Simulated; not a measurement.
# Mn2O4, PBE +U: a self-consistent calculation at fixed positions

Program: an electronic-structure code (development build), plane waves with its own PAW datasets. The cell is a known structure type with other elements put in, at an estimated volume. It was generated, and needn't be a real material.

## Input

Lengths are in Å, energies in eV and positions fractional. Keys for the starting density, mixing and convergence are left out.

```yaml
crystal:
  lattice:
    - [4.43039245, 0.0, 0.0]
    - [0.0, 4.43039245, 0.0]
    - [0.0, 0.0, 2.91232591]
  atoms:
    - { symbol: Mn, position: [0.0, 0.0, 0.0], spin: 3.0 }
    - { symbol: Mn, position: [0.5, 0.5, 0.5], spin: -3.0 }
    - { symbol: O, position: [0.304, 0.304, 0.0] }
    - { symbol: O, position: [0.696, 0.696, 0.0] }
    - { symbol: O, position: [0.804, 0.196, 0.5] }
    - { symbol: O, position: [0.196, 0.804, 0.5] }
kpoints:
  mp_grid: { grid: [4, 4, 6], shift: [0.5, 0.5, 0.0] }
magnetization:
  spin_polarized: true
scf:
  occupations: { method: gaussian, width: 0.0347 }
hamiltonian:
  pseudopotentials: { kind: paw }
  xc: pbe
  hubbard:
    projectors: all-electron-ortho-atomic
    sites: [{ species: Mn, l: d, u_eff: 2.84 }]
basis:
  ecutwfc: 420
```

## Result

- Free energy: -10063.6478 eV per cell, -1677.2746 eV per atom (its zero depends on the PAW datasets)
- Energy extrapolated to zero smearing: -10063.6478 eV per cell
- Valence electrons: 54
- k-points at the start of the run: 24
- Spin: collinear
- Total spin moment of the cell: about 0.0 μB

Electrons near each atom are the smooth valence density's integral over a sphere (radii in Å: Mn 1.40, O 0.95). The spheres may overlap, only waves up to 11 Å⁻¹ are summed, and the values aren't ionic charges. The spin moments are the program's own, from other spheres that don't overlap.

| Atom | Electrons | Spin moment, μB |
|---|---|---|
| Mn 1 | 15.68 | 2.52 |
| Mn 2 | 15.68 | -2.52 |
| O 3 | 5.72 | -0.01 |
| O 4 | 5.72 | -0.01 |
| O 5 | 5.72 | 0.01 |
| O 6 | 5.72 | 0.01 |

Long-wave Fourier components of the smooth valence density, as its integral over the cell times exp(-iG·r), in electrons:

| h k l | d, Å | Re | Im |
|---|---|---|---|
| 1 1 0 | 3.133 | 22.7 | 0.00 |
| 1 -1 0 | 3.133 | 22.7 | 0.00 |
| 0 1 1 | 2.434 | 12.6 | 0.00 |
| 0 1 -1 | 2.434 | 12.6 | 0.00 |
| 1 0 1 | 2.434 | 12.6 | 0.00 |
| 1 0 -1 | 2.434 | 12.6 | 0.00 |
| 0 2 0 | 2.215 | 5.78 | 0.00 |
| 2 0 0 | 2.215 | 5.78 | 0.00 |
| 1 1 1 | 2.133 | -11.7 | 0.00 |
| 1 1 -1 | 2.133 | -11.7 | 0.00 |
| 1 -1 1 | 2.133 | 11.7 | 0.00 |
| 1 -1 -1 | 2.133 | 11.7 | 0.00 |
| 1 2 0 | 1.981 | 7.08 | 0.00 |
| 1 -2 0 | 1.981 | -7.08 | 0.00 |

This state isn't known to be the ground state.
